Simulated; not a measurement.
# Si4Tl4Ca4, r2SCAN: a self-consistent calculation at fixed positions

Program: an electronic-structure code (development build), plane waves with its own PAW datasets. The cell is a known structure type with other elements put in, then strained and with its atoms displaced. It was generated, and needn't be a real material.

## Input

Lengths are in Å, energies in eV and positions fractional. Keys for the starting density, mixing and convergence are left out.

```yaml
crystal:
  lattice:
    - [8.083594, 0.025425, -0.075386]
    - [0.015504, 4.872672, -0.076412]
    - [-0.08526, -0.141728, 8.880495]
  atoms:
    - { symbol: Si, position: [0.312469, 0.258121, 0.413183] }
    - { symbol: Si, position: [0.255322, 0.811298, 0.887537] }
    - { symbol: Si, position: [0.747888, 0.273683, 0.092938] }
    - { symbol: Si, position: [0.679545, 0.795806, 0.602049] }
    - { symbol: Tl, position: [0.046834, 0.278486, 0.704665] }
    - { symbol: Tl, position: [0.463214, 0.801965, 0.166108] }
    - { symbol: Tl, position: [0.529364, 0.294955, 0.820464] }
    - { symbol: Tl, position: [0.974503, 0.750964, 0.326701] }
    - { symbol: Ca, position: [0.150291, 0.215912, 0.094629] }
    - { symbol: Ca, position: [0.378157, 0.809484, 0.584441] }
    - { symbol: Ca, position: [0.618845, 0.241217, 0.411228] }
    - { symbol: Ca, position: [0.860711, 0.800266, 0.904412] }
kpoints:
  mp_grid: { grid: [3, 4, 2], shift: [0.0, 0.0, 0.0] }
magnetization:
  spin_polarized: false
scf:
  occupations: { method: fermi_dirac }
  lower_state_search: "off"
hamiltonian:
  pseudopotentials: { kind: paw }
  xc: r2scan
basis:
  ecutwfc: 500
```

## Result

- Free energy: -55675.5520 eV per cell, -4639.6293 eV per atom (its zero depends on the PAW datasets)
- Energy extrapolated to zero smearing: -55675.4548 eV per cell
- Valence electrons: 108
- k-points at the start of the run: 14
- Spin: not polarised

Electrons near each atom are the smooth valence density's integral over a sphere (radii in Å: Si 1.40, Tl 1.40, Ca 1.40). The spheres may overlap, only waves up to 11 Å⁻¹ are summed, and the values aren't ionic charges.

| Atom | Electrons |
|---|---|
| Si 1 | 3.15 |
| Si 2 | 3.04 |
| Si 3 | 2.98 |
| Si 4 | 3.14 |
| Tl 5 | 11.19 |
| Tl 6 | 11.21 |
| Tl 7 | 11.20 |
| Tl 8 | 11.17 |
| Ca 9 | 8.40 |
| Ca 10 | 8.66 |
| Ca 11 | 8.59 |
| Ca 12 | 8.39 |

Long-wave Fourier components of the smooth valence density, as its integral over the cell times exp(-iG·r), in electrons:

| h k l | d, Å | Re | Im |
|---|---|---|---|
| 0 0 1 | 8.876 | 1.40 | 1.82 |
| 1 0 0 | 8.082 | -5.25 | -2.63 |
| 1 0 -1 | 6.033 | 3.21 | -0.22 |
| 1 0 1 | 5.921 | 2.56 | 0.23 |
| 0 1 0 | 4.871 | 7.14 | -0.92 |
| 0 0 2 | 4.438 | -9.04 | 1.97 |
| 0 1 -1 | 4.328 | -11.6 | 2.81 |
| 0 1 1 | 4.214 | 14.0 | -4.91 |
| 1 1 0 | 4.183 | -3.52 | -1.03 |
| 1 -1 0 | 4.161 | -0.40 | -3.38 |
| 2 0 0 | 4.041 | 23.1 | -1.16 |
| 1 0 -2 | 3.921 | 12.0 | -2.61 |
| 1 0 2 | 3.860 | -20.8 | 4.54 |
| 1 1 -1 | 3.838 | -4.83 | -3.61 |

This state isn't known to be the ground state.
